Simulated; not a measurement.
# Cr4As4, r2SCAN with spin-orbit coupling: a self-consistent calculation at fixed positions

Program: an electronic-structure code (development build), plane waves with its own PAW datasets. The cell is a crystal's, with a point defect. It was generated, and needn't be a real material.

## Input

Lengths are in Å, energies in eV and positions fractional. Keys for the starting density, mixing and convergence are left out.

```yaml
crystal:
  lattice:
    - [6.318963, 0.087, -0.137072]
    - [0.080274, 5.939935, 0.042805]
    - [-0.076797, 0.025991, 3.680547]
  atoms:
    - { symbol: Cr, position: [0.210546, 0.01259, 0.227539], spin: 3, spin_axis: [-0.02086, 0.00706, 0.99976] }
    - { symbol: Cr, position: [0.80181, 0.006808, 0.752353], spin: -3, spin_axis: [-0.02086, 0.00706, 0.99976] }
    - { symbol: Cr, position: [0.671174, 0.464039, 0.738387], spin: 3, spin_axis: [-0.02086, 0.00706, 0.99976] }
    - { symbol: As, position: [0.285443, 0.503076, 0.276712] }
    - { symbol: As, position: [0.580137, 0.2114, 0.21956] }
    - { symbol: As, position: [0.418692, 0.787303, 0.742891] }
    - { symbol: As, position: [0.066826, 0.310079, 0.777434] }
    - { symbol: Cr, position: [0.929545, 0.703481, 0.244188], spin: -3, spin_axis: [-0.02086, 0.00706, 0.99976] }
kpoints:
  mp_grid: { grid: [3, 3, 5], shift: [0.0, 0.5, 0.5] }
magnetization:
  noncollinear: true
  spin_orbit: true
scf:
  occupations: { method: methfessel_paxton, width: 0.2079 }
hamiltonian:
  pseudopotentials: { kind: paw_fr }
  xc: r2scan
basis:
  ecutwfc: 500
```

## Result

- Free energy: -32970.8908 eV per cell, -4121.3614 eV per atom (its zero depends on the PAW datasets)
- Energy extrapolated to zero smearing: -32970.8890 eV per cell
- Valence electrons: 116
- k-points at the start of the run: 45
- Spin: spinor wavefunctions
- Total spin moment of the cell: about (0.0, 0.0, -0.8) μB

Electrons near each atom are the smooth valence density's integral over a sphere (radii in Å: Cr 1.40, As 1.40). The spheres may overlap, only waves up to 11 Å⁻¹ are summed, and the values aren't ionic charges. The spin moments are the program's own, under a smooth weight round each atom that overlaps its neighbours', so an atom can show some of a neighbour's spin and they needn't add up to the total.

| Atom | Electrons | Spin moment (x, y, z), μB |
|---|---|---|
| Cr 1 | 13.22 | -0.06, 0.02, 3.06 |
| Cr 2 | 13.22 | 0.06, -0.02, -3.10 |
| Cr 3 | 13.38 | -0.06, 0.02, 2.95 |
| As 4 | 14.23 | 0.00, 0.00, -0.03 |
| As 5 | 14.38 | 0.00, 0.00, -0.06 |
| As 6 | 14.24 | 0.00, 0.00, -0.03 |
| As 7 | 14.28 | 0.00, 0.00, -0.03 |
| Cr 8 | 13.14 | 0.07, -0.02, -3.39 |

Long-wave Fourier components of the smooth valence density, as the integral over the cell of the density times exp(-iG·r), in electrons:

| h k l | d, Å | Re | Im |
|---|---|---|---|
| 1 0 0 | 6.313 | -1.75 | -2.49 |
| 0 1 0 | 5.938 | -2.73 | -4.52 |
| 1 1 0 | 4.386 | 6.64 | 2.57 |
| 1 -1 0 | 4.266 | -2.07 | 1.98 |
| 0 0 1 | 3.678 | 3.01 | 0.35 |
| 1 0 -1 | 3.239 | 20.7 | 1.64 |
| 2 0 0 | 3.156 | -6.75 | -2.61 |
| 0 1 1 | 3.148 | 4.36 | -3.87 |
| 1 0 1 | 3.120 | -16.8 | -0.68 |
| 0 1 -1 | 3.106 | 2.66 | -3.47 |
| 0 2 0 | 2.969 | 3.92 | 2.98 |
| 1 1 -1 | 2.844 | -32.4 | -5.71 |
| 1 -1 -1 | 2.842 | 30.9 | -1.45 |
| 2 1 0 | 2.820 | -34.2 | 6.28 |

This state isn't known to be the ground state.
